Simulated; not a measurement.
# W4Al4B4, r2SCAN: a self-consistent calculation at fixed positions

Program: an electronic-structure code (development build), plane waves with its own PAW datasets. The cell is a slab in vacuum. It was generated, and needn't be a real material.

## Input

Lengths are in Å, energies in eV and positions fractional. Keys for the starting density, mixing and convergence are left out.

```yaml
crystal:
  lattice:
    - [3.25657, 0.0, 0.0]
    - [1.62043, 7.10234, 0.0]
    - [0.0, 0.0, 21.84354844]
  atoms:
    - { symbol: W, position: [0.902975, 0.147173, 0.39471041] }
    - { symbol: W, position: [0.910557, 0.172691, 0.53557752] }
    - { symbol: W, position: [0.063778, 0.841977, 0.46978065] }
    - { symbol: W, position: [0.064851, 0.837257, 0.61086909] }
    - { symbol: Al, position: [0.325853, 0.421425, 0.46192133] }
    - { symbol: Al, position: [0.310353, 0.38825, 0.60824752] }
    - { symbol: Al, position: [0.711406, 0.595691, 0.39284699] }
    - { symbol: Al, position: [0.682058, 0.60952, 0.53771743] }
    - { symbol: B, position: [0.44878, 0.099992, 0.46550555] }
    - { symbol: B, position: [0.493951, 0.097446, 0.60812105] }
    - { symbol: B, position: [0.549209, 0.941833, 0.38913092] }
    - { symbol: B, position: [0.531687, 0.925685, 0.53942949] }
kpoints:
  mp_grid: { grid: [6, 3, 1], shift: [0.0, 0.5, 0.0] }
magnetization:
  spin_polarized: false
scf:
  occupations: { method: fermi_dirac, width: 0.0206 }
  lower_state_search: "off"
hamiltonian:
  pseudopotentials: { kind: paw }
  xc: r2scan
efield:
  axis: 3
  dipole_correction: true
basis:
  ecutwfc: 500
```

## Result

- Free energy: -44370.3348 eV per cell, -3697.5279 eV per atom (its zero depends on the PAW datasets)
- Energy extrapolated to zero smearing: -44370.3295 eV per cell
- Valence electrons: 80
- k-points at the start of the run: 10
- Spin: not polarised

Electrons near each atom are the smooth valence density's integral over a sphere (radii in Å: W 1.40, Al 1.40, B 1.15). The spheres may overlap, only waves up to 11 Å⁻¹ are summed, and the values aren't ionic charges.

| Atom | Electrons |
|---|---|
| W 1 | 12.57 |
| W 2 | 12.74 |
| W 3 | 12.64 |
| W 4 | 12.25 |
| Al 5 | 2.38 |
| Al 6 | 2.17 |
| Al 7 | 2.01 |
| Al 8 | 2.41 |
| B 9 | 3.24 |
| B 10 | 2.92 |
| B 11 | 2.91 |
| B 12 | 3.23 |

Long-wave Fourier components of the smooth valence density, as its integral over the cell times exp(-iG·r), in electrons:

| h k l | d, Å | Re | Im |
|---|---|---|---|
| 0 0 1 | 21.843 | -69.0 | 0.90 |
| 0 0 2 | 10.922 | 41.8 | -1.17 |
| 0 0 3 | 7.281 | -12.1 | 0.68 |
| 0 1 0 | 7.102 | 28.0 | -0.67 |
| 0 1 1 | 6.754 | -30.5 | 0.37 |
| 0 1 -1 | 6.754 | -17.9 | 1.20 |
| 0 1 2 | 5.954 | 22.9 | -0.22 |
| 0 1 -2 | 5.954 | 6.29 | -1.68 |
| 0 0 4 | 5.461 | -7.89 | 0.12 |
| 0 1 3 | 5.084 | -7.88 | -0.05 |
| 0 1 -3 | 5.084 | 0.62 | 1.62 |
| 0 0 5 | 4.369 | 13.3 | -0.60 |
| 0 1 4 | 4.329 | -8.27 | 0.64 |
| 0 1 -4 | 4.329 | 0.26 | -0.75 |

This state isn't known to be the ground state.
